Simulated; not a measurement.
# Mn2O4H4, r2SCAN: a self-consistent calculation at fixed positions

Program: an electronic-structure code (development build), plane waves with its own PAW datasets. The cell is a known structure type with other elements put in, at an estimated volume. It was generated, and needn't be a real material.

## Input

Lengths are in Å, energies in eV and positions fractional. Keys for the starting density, mixing and convergence are left out.

```yaml
crystal:
  lattice:
    - [-1.55289018, 2.68967886, 0.0]
    - [4.65865242, 2.68967886, 0.0]
    - [0.0, 0.0, 4.70353618]
  atoms:
    - { symbol: Mn, position: [0.0, 0.0, 0.0], spin: 4.5 }
    - { symbol: Mn, position: [0.5, 0.5, 0.0], spin: -4.5 }
    - { symbol: O, position: [5.0e-06, 0.666665, 0.2203] }
    - { symbol: O, position: [0.500005, 0.166665, 0.2203] }
    - { symbol: O, position: [0.499995, 0.833335, 0.7797] }
    - { symbol: O, position: [0.999995, 0.333335, 0.7797] }
    - { symbol: H, position: [5.0e-06, 0.666665, 0.413] }
    - { symbol: H, position: [0.500005, 0.166665, 0.413] }
    - { symbol: H, position: [0.499995, 0.833335, 0.587] }
    - { symbol: H, position: [0.999995, 0.333335, 0.587] }
kpoints:
  mp_grid: { grid: [6, 4, 4], shift: [0.0, 0.0, 0.5] }
magnetization:
  spin_polarized: true
scf:
  occupations: { method: fermi_dirac, width: 0.0476 }
hamiltonian:
  pseudopotentials: { kind: paw }
  xc: r2scan
basis:
  ecutwfc: 500
```

## Result

- Free energy: -10148.4287 eV per cell, -1014.8429 eV per atom (its zero depends on the PAW datasets)
- Energy extrapolated to zero smearing: -10148.4287 eV per cell
- Valence electrons: 58
- k-points at the start of the run: 32
- Spin: collinear
- Total spin moment of the cell: about 0.0 μB

Electrons near each atom are the smooth valence density's integral over a sphere (radii in Å: Mn 1.40, O 0.95, H 0.66). The spheres may overlap, only waves up to 11 Å⁻¹ are summed, and the values aren't ionic charges. The spin moments are the program's own, from other spheres that don't overlap.

| Atom | Electrons | Spin moment, μB |
|---|---|---|
| Mn 1 | 14.65 | 4.10 |
| Mn 2 | 14.65 | -4.10 |
| O 3 | 6.02 | -0.01 |
| O 4 | 6.02 | 0.01 |
| O 5 | 6.02 | 0.01 |
| O 6 | 6.02 | -0.01 |
| H 7 | 1.24 | 0.00 |
| H 8 | 1.24 | 0.00 |
| H 9 | 1.24 | 0.00 |
| H 10 | 1.24 | 0.00 |

Long-wave Fourier components of the smooth valence density, as its integral over the cell times exp(-iG·r), in electrons:

| h k l | d, Å | Re | Im |
|---|---|---|---|
| 0 0 1 | 4.704 | 26.7 | 0.00 |
| 1 1 0 | 2.690 | 10.1 | 0.00 |
| 1 -1 0 | 2.690 | 10.1 | 0.00 |
| 0 2 0 | 2.690 | 10.1 | 0.00 |
| 0 0 2 | 2.352 | 4.08 | 0.00 |
| 1 -1 1 | 2.335 | 3.49 | 0.00 |
| 1 -1 -1 | 2.335 | 30.3 | 0.00 |
| 1 1 1 | 2.335 | 30.3 | 0.00 |
| 1 1 -1 | 2.335 | 3.49 | 0.00 |
| 0 2 1 | 2.335 | 3.50 | 0.00 |
| 0 2 -1 | 2.335 | 30.3 | 0.00 |
| 1 1 2 | 1.770 | 20.3 | 0.00 |
| 1 1 -2 | 1.770 | 15.7 | 0.00 |
| 1 -1 2 | 1.770 | 15.7 | 0.00 |

This state isn't known to be the ground state.
